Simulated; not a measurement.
# CoRb2F6, r2SCAN: a self-consistent calculation at fixed positions

Program: an electronic-structure code (development build), plane waves with its own PAW datasets. The cell is a known structure type with other elements put in, at an estimated volume. It was generated, and needn't be a real material.

## Input

Lengths are in Å, energies in eV and positions fractional. Keys for the starting density, mixing and convergence are left out.

```yaml
crystal:
  lattice:
    - [0.0, 4.26924197, 4.26924197]
    - [4.26924197, 0.0, 4.26924197]
    - [4.26924197, 4.26924197, 0.0]
  atoms:
    - { symbol: Co, position: [0.0, 0.0, 0.0], spin: 5.0 }
    - { symbol: Rb, position: [0.25, 0.25, 0.25] }
    - { symbol: Rb, position: [0.75, 0.75, 0.75] }
    - { symbol: F, position: [0.779646603, 0.220353397, 0.220353397] }
    - { symbol: F, position: [0.220353397, 0.779646603, 0.779646603] }
    - { symbol: F, position: [0.220353397, 0.779646603, 0.220353397] }
    - { symbol: F, position: [0.779646603, 0.220353397, 0.779646603] }
    - { symbol: F, position: [0.220353397, 0.220353397, 0.779646603] }
    - { symbol: F, position: [0.779646603, 0.779646603, 0.220353397] }
kpoints:
  mp_grid: { grid: [4, 4, 4], shift: [0.0, 0.0, 0.0] }
magnetization:
  spin_polarized: true
scf:
  occupations: { method: gaussian, width: 0.0576 }
hamiltonian:
  pseudopotentials: { kind: paw }
  xc: r2scan
basis:
  ecutwfc: 500
```

## Result

- Free energy: -16551.3343 eV per cell, -1839.0371 eV per atom (its zero depends on the PAW datasets)
- Energy extrapolated to zero smearing: -16551.3343 eV per cell
- Valence electrons: 77
- k-points at the start of the run: 36 (the crystal's symmetry wasn't imposed)
- Spin: collinear
- Total spin moment of the cell: about 1.0 μB

Electrons near each atom are the smooth valence density's integral over a sphere (radii in Å: Co 1.39, Rb 1.40, F 0.96). The spheres may overlap, only waves up to 11 Å⁻¹ are summed, and the values aren't ionic charges. The spin moments are the program's own, from other spheres that don't overlap.

| Atom | Electrons | Spin moment, μB |
|---|---|---|
| Co 1 | 17.54 | 0.92 |
| Rb 2 | 7.47 | 0.00 |
| Rb 3 | 7.47 | 0.00 |
| F 4 | 6.67 | 0.00 |
| F 5 | 6.67 | 0.00 |
| F 6 | 6.67 | 0.00 |
| F 7 | 6.67 | 0.00 |
| F 8 | 6.67 | 0.00 |
| F 9 | 6.67 | 0.00 |

Long-wave Fourier components of the smooth valence density, as its integral over the cell times exp(-iG·r), in electrons:

| h k l | d, Å | Re | Im |
|---|---|---|---|
| 0 0 1 | 4.930 | 21.7 | 0.00 |
| 0 1 0 | 4.930 | 21.7 | 0.00 |
| 1 0 0 | 4.930 | 21.7 | 0.00 |
| 1 1 1 | 4.930 | 21.7 | 0.00 |
| 0 1 1 | 4.269 | 15.6 | 0.00 |
| 1 0 1 | 4.269 | 15.6 | 0.00 |
| 1 1 0 | 4.269 | 15.6 | 0.00 |
| 1 2 1 | 3.019 | 11.1 | 0.00 |
| 2 1 1 | 3.019 | 11.1 | 0.00 |
| 0 1 -1 | 3.019 | 11.2 | 0.00 |
| 1 0 -1 | 3.019 | 11.2 | 0.00 |
| 1 1 2 | 3.019 | 11.2 | 0.00 |
| 1 -1 0 | 3.019 | 11.1 | 0.00 |
| 0 1 2 | 2.574 | 9.67 | 0.00 |

This state isn't known to be the ground state.
